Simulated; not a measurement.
# Mn2P2, PBE +U: a self-consistent calculation at fixed positions

Program: an electronic-structure code (development build), plane waves with its own PAW datasets. The cell is a known structure type with other elements put in, at an estimated volume. It was generated, and needn't be a real material.

## Input

Lengths are in Å, energies in eV and positions fractional. Keys for the starting density, mixing and convergence are left out.

```yaml
crystal:
  lattice:
    - [5.00935887, 2.50467944, 2.50467944]
    - [2.50467944, 5.00935887, 2.50467944]
    - [2.50467944, 2.50467944, 5.00935887]
  atoms:
    - { symbol: Mn, position: [0.0, 0.0, 0.0], spin: 4.0 }
    - { symbol: Mn, position: [0.5, 0.5, 0.5], spin: 4.0 }
    - { symbol: P, position: [0.25, 0.25, 0.25] }
    - { symbol: P, position: [0.75, 0.75, 0.75] }
kpoints:
  mp_grid: { grid: [6, 6, 6], shift: [0.5, 0.5, 0.5] }
magnetization:
  spin_polarized: true
scf:
  occupations: { method: fermi_dirac, width: 0.021 }
hamiltonian:
  pseudopotentials: { kind: paw }
  xc: pbe
  hubbard:
    projectors: all-electron-ortho-atomic
    sites: [{ species: Mn, l: d, u_eff: 2.14 }]
basis:
  ecutwfc: 420
```

## Result

- Free energy: -9307.7931 eV per cell, -2326.9483 eV per atom (its zero depends on the PAW datasets)
- Energy extrapolated to zero smearing: -9307.7921 eV per cell
- Valence electrons: 40
- k-points at the start of the run: 28
- Spin: collinear
- Total spin moment of the cell: about 7.9 μB

Electrons near each atom are the smooth valence density's integral over a sphere (radii in Å: Mn 1.40, P 1.39). The spheres may overlap, only waves up to 11 Å⁻¹ are summed, and the values aren't ionic charges. The spin moments are the program's own, from other spheres that don't overlap.

| Atom | Electrons | Spin moment, μB |
|---|---|---|
| Mn 1 | 14.31 | 3.84 |
| Mn 2 | 14.31 | 3.84 |
| P 3 | 4.68 | -0.15 |
| P 4 | 4.68 | -0.15 |

Long-wave Fourier components of the smooth valence density, as the integral over the cell of the density times exp(-iG·r), in electrons:

| h k l | d, Å | Re | Im |
|---|---|---|---|
| 2 2 2 | 2.892 | 16.9 | 0.00 |
| 1 0 1 | 2.892 | 16.9 | 0.00 |
| 0 1 1 | 2.892 | 16.9 | 0.00 |
| 1 1 0 | 2.892 | 16.9 | 0.00 |
| 2 1 1 | 2.505 | 20.4 | 0.00 |
| 1 1 2 | 2.505 | 20.4 | 0.00 |
| 1 2 1 | 2.505 | 20.4 | 0.00 |
| 3 2 3 | 1.771 | 13.2 | 0.00 |
| 2 3 3 | 1.771 | 13.2 | 0.00 |
| 3 3 2 | 1.771 | 13.2 | 0.00 |
| 1 0 -1 | 1.771 | 13.2 | 0.00 |
| 0 1 -1 | 1.771 | 13.2 | 0.00 |
| 1 -1 0 | 1.771 | 13.2 | 0.00 |
| 3 3 4 | 1.510 | 11.0 | 0.00 |

This state isn't known to be the ground state.
